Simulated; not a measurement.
# BrB2O6Mg, a composed functional: a self-consistent calculation at fixed positions

Program: an electronic-structure code (development build), plane waves with its own PAW datasets. The cell is a known structure type with other elements put in, then strained and with its atoms displaced. It was generated, and needn't be a real material.

## Input

Lengths are in Å, energies in eV and positions fractional. Keys for the starting density, mixing and convergence are left out.

```yaml
crystal:
  lattice:
    - [2.409728, 4.112074, 0.087955]
    - [-2.376032, 4.09262, 0.060466]
    - [-2.3582, 1.448319, 5.076952]
  atoms:
    - { symbol: Br, position: [0.523367, 0.968584, 0.499141] }
    - { symbol: B, position: [0.293909, 0.47246, 0.812264] }
    - { symbol: B, position: [0.721303, 0.525138, 0.190974] }
    - { symbol: O, position: [0.547864, 0.223689, 0.747844] }
    - { symbol: O, position: [0.208329, 0.800067, 0.719923] }
    - { symbol: O, position: [0.971236, 0.493865, 0.73291] }
    - { symbol: O, position: [0.49901, 0.738085, 0.27603] }
    - { symbol: O, position: [0.794181, 0.189436, 0.242944] }
    - { symbol: O, position: [0.004931, 0.536146, 0.256945] }
    - { symbol: Mg, position: [0.00447, 0.985333, 0.021425] }
kpoints:
  mp_grid: { grid: [5, 5, 4], shift: [0.0, 0.0, 0.0] }
magnetization:
  spin_polarized: false
scf:
  occupations: { method: fermi_dirac }
  lower_state_search: "off"
hamiltonian:
  pseudopotentials: { kind: paw }
  xc:
    exchange: { pbe: { weight: 1.0, kappa: 0.471, mu: 0.2293 } }
    correlation: lda
basis:
  ecutwfc: 420
```

## Result

- Free energy: -8510.0645 eV per cell, -851.0065 eV per atom (its zero depends on the PAW datasets)
- Energy extrapolated to zero smearing: -8509.9715 eV per cell
- Valence electrons: 59
- k-points at the start of the run: 51
- Spin: not polarised

Electrons near each atom are the smooth valence density's integral over a sphere (radii in Å: Br 1.40, B 1.15, O 0.95, Mg 1.40). The spheres may overlap, only waves up to 11 Å⁻¹ are summed, and the values aren't ionic charges.

| Atom | Electrons |
|---|---|
| Br 1 | 5.92 |
| B 2 | 5.34 |
| B 3 | 5.51 |
| O 4 | 5.79 |
| O 5 | 5.95 |
| O 6 | 5.67 |
| O 7 | 5.90 |
| O 8 | 5.91 |
| O 9 | 5.77 |
| Mg 10 | 9.65 |

Long-wave Fourier components of the smooth valence density, as its integral over the cell times exp(-iG·r), in electrons:

| h k l | d, Å | Re | Im |
|---|---|---|---|
| 0 0 1 | 5.063 | 2.51 | -1.25 |
| 1 0 0 | 4.030 | 6.29 | 2.65 |
| 0 1 1 | 3.984 | 6.01 | -2.17 |
| 1 1 0 | 3.923 | 5.74 | 0.80 |
| 1 1 1 | 3.663 | 1.57 | 0.92 |
| 0 1 0 | 3.608 | 2.01 | 2.36 |
| 1 0 -1 | 3.598 | 1.06 | 1.63 |
| 1 0 1 | 2.841 | 17.0 | -0.68 |
| 0 1 2 | 2.804 | 15.4 | -1.47 |
| 1 1 -1 | 2.738 | 16.4 | 1.94 |
| 0 0 2 | 2.532 | -16.5 | -2.89 |
| 1 1 2 | 2.484 | 3.52 | -3.09 |
| 0 1 -1 | 2.435 | 3.02 | -0.85 |
| 1 0 -2 | 2.419 | 2.63 | 2.04 |

This state isn't known to be the ground state.
